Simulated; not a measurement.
# Ge2Cd2Ba, PBE with spin-orbit coupling: a self-consistent calculation at fixed positions

Program: an electronic-structure code (development build), plane waves with its own PAW datasets. The cell is strained, with displaced atoms. It was generated, and needn't be a real material.

## Input

Lengths are in Å, energies in eV and positions fractional. Keys for the starting density, mixing and convergence are left out.

```yaml
crystal:
  lattice:
    - [0.041788, 4.609716, 0.00803]
    - [4.680358, 0.041788, -0.025404]
    - [2.392136, 2.315934, -5.795101]
  atoms:
    - { symbol: Ge, position: [0.382062, 0.414135, 0.230495] }
    - { symbol: Ge, position: [0.59947, 0.616778, 0.786738] }
    - { symbol: Cd, position: [0.765064, 0.261139, 0.504157] }
    - { symbol: Cd, position: [0.229898, 0.742038, 0.518526] }
    - { symbol: Ba, position: [0.990934, 0.992696, 0.014405] }
kpoints:
  mp_grid: { grid: [4, 4, 3], shift: [0.0, 0.5, 0.0] }
magnetization:
  noncollinear: true
  spin_orbit: true
scf:
  occupations: { method: methfessel_paxton, width: 0.0382 }
hamiltonian:
  pseudopotentials: { kind: paw_fr }
  xc: pbe
basis:
  ecutwfc: 420
```

## Result

- Free energy: -31060.5392 eV per cell, -6212.1078 eV per atom (its zero depends on the PAW datasets)
- Energy extrapolated to zero smearing: -31060.5390 eV per cell
- Valence electrons: 78
- k-points at the start of the run: 24
- Spin: spinor wavefunctions, with every site's spin moment under 0.01 μB

Electrons near each atom are the smooth valence density's integral over a sphere (radii in Å: Ge 1.40, Cd 1.40, Ba 1.40). The spheres may overlap, only waves up to 11 Å⁻¹ are summed, and the values aren't ionic charges.

| Atom | Electrons |
|---|---|
| Ge 1 | 12.91 |
| Ge 2 | 12.90 |
| Cd 3 | 18.77 |
| Cd 4 | 18.78 |
| Ba 5 | 7.36 |

Long-wave Fourier components of the smooth valence density, as its integral over the cell times exp(-iG·r), in electrons:

| h k l | d, Å | Re | Im |
|---|---|---|---|
| 0 0 1 | 5.786 | -23.8 | 1.63 |
| 0 1 1 | 4.355 | -10.4 | 2.23 |
| 0 1 0 | 4.322 | -14.7 | 2.07 |
| 1 0 0 | 4.287 | -8.60 | -0.66 |
| 1 0 1 | 4.277 | -13.9 | -0.14 |
| 1 1 1 | 3.314 | -4.13 | 0.01 |
| 1 -1 0 | 3.255 | -4.53 | 2.43 |
| 0 1 2 | 2.993 | 14.6 | -2.75 |
| 1 0 -1 | 2.963 | 8.49 | 1.18 |
| 0 1 -1 | 2.961 | 14.6 | 0.26 |
| 1 0 2 | 2.953 | 13.6 | -0.97 |
| 0 0 2 | 2.893 | 11.1 | -2.34 |
| 1 1 2 | 2.882 | 30.9 | -4.09 |
| 1 1 0 | 2.869 | 33.5 | 0.28 |

This state isn't known to be the ground state.
